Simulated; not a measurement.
# YbRb2, r2SCAN +U with spin-orbit coupling: a self-consistent calculation at fixed positions

Program: an electronic-structure code (development build), plane waves with its own PAW datasets. The cell is a known structure type with other elements put in, then strained and with its atoms displaced. It was generated, and needn't be a real material.

## Input

Lengths are in Å, energies in eV and positions fractional. Keys for the starting density, mixing and convergence are left out.

```yaml
crystal:
  lattice:
    - [0.002099, 3.80452, 3.731509]
    - [3.830264, -0.045496, 3.779103]
    - [3.765618, 3.787468, 0.019151]
  atoms:
    - { symbol: Yb, position: [0.990504, 0.013675, 0.004069], spin: 1, spin_axis: [0.70505, 0.70914, 0.00359] }
    - { symbol: Rb, position: [0.253239, 0.260117, 0.247011] }
    - { symbol: Rb, position: [0.772807, 0.708551, 0.778008] }
kpoints:
  mp_grid: { grid: [4, 4, 4], shift: [0.5, 0.5, 0.5] }
magnetization:
  noncollinear: true
  spin_orbit: true
scf:
  occupations: { method: fermi_dirac }
hamiltonian:
  pseudopotentials: { kind: paw_fr }
  xc: r2scan
  hubbard:
    projectors: all-electron-ortho-atomic
    sites: [{ species: Yb, l: f, u_eff: 4.0 }]
basis:
  ecutwfc: 500
```

## Result

- Free energy: -20325.0755 eV per cell, -6775.0252 eV per atom (its zero depends on the PAW datasets)
- Energy extrapolated to zero smearing: -20325.0390 eV per cell
- Valence electrons: 42
- k-points at the start of the run: 64
- Spin: spinor wavefunctions, with every site's spin moment under 0.01 μB

Electrons near each atom are the smooth valence density's integral over a sphere (radii in Å: Yb 1.40, Rb 1.40). The spheres may overlap, only waves up to 11 Å⁻¹ are summed, and the values aren't ionic charges.

| Atom | Electrons |
|---|---|
| Yb 1 | 22.21 |
| Rb 2 | 7.57 |
| Rb 3 | 7.57 |

Eigenvalues of the Hubbard occupation matrices (spin and orbital together):

- Yb 1 4f: 1.00 1.00 1.00 1.00 1.00 1.00 1.00 1.00 1.00 1.00 1.00 1.00 1.00 1.00

Long-wave Fourier components of the smooth valence density, as its integral over the cell times exp(-iG·r), in electrons:

| h k l | d, Å | Re | Im |
|---|---|---|---|
| 0 1 0 | 4.433 | 17.6 | -1.90 |
| 1 1 1 | 4.364 | 19.4 | -1.01 |
| 1 0 0 | 4.359 | 20.1 | 1.13 |
| 0 0 1 | 4.334 | 20.4 | -0.57 |
| 1 0 1 | 3.818 | 8.40 | 2.25 |
| 0 1 1 | 3.796 | 8.06 | -2.25 |
| 1 1 0 | 3.745 | 8.23 | -0.65 |
| 1 -1 0 | 2.714 | 22.2 | 0.98 |
| 1 2 1 | 2.690 | 22.3 | -1.86 |
| 0 1 -1 | 2.683 | 22.1 | 0.28 |
| 1 1 2 | 2.670 | 22.3 | -2.18 |
| 2 1 1 | 2.664 | 22.3 | -0.89 |
| 1 0 -1 | 2.643 | 22.2 | 1.27 |
| 1 -1 1 | 2.316 | 15.4 | 1.22 |

This state isn't known to be the ground state.
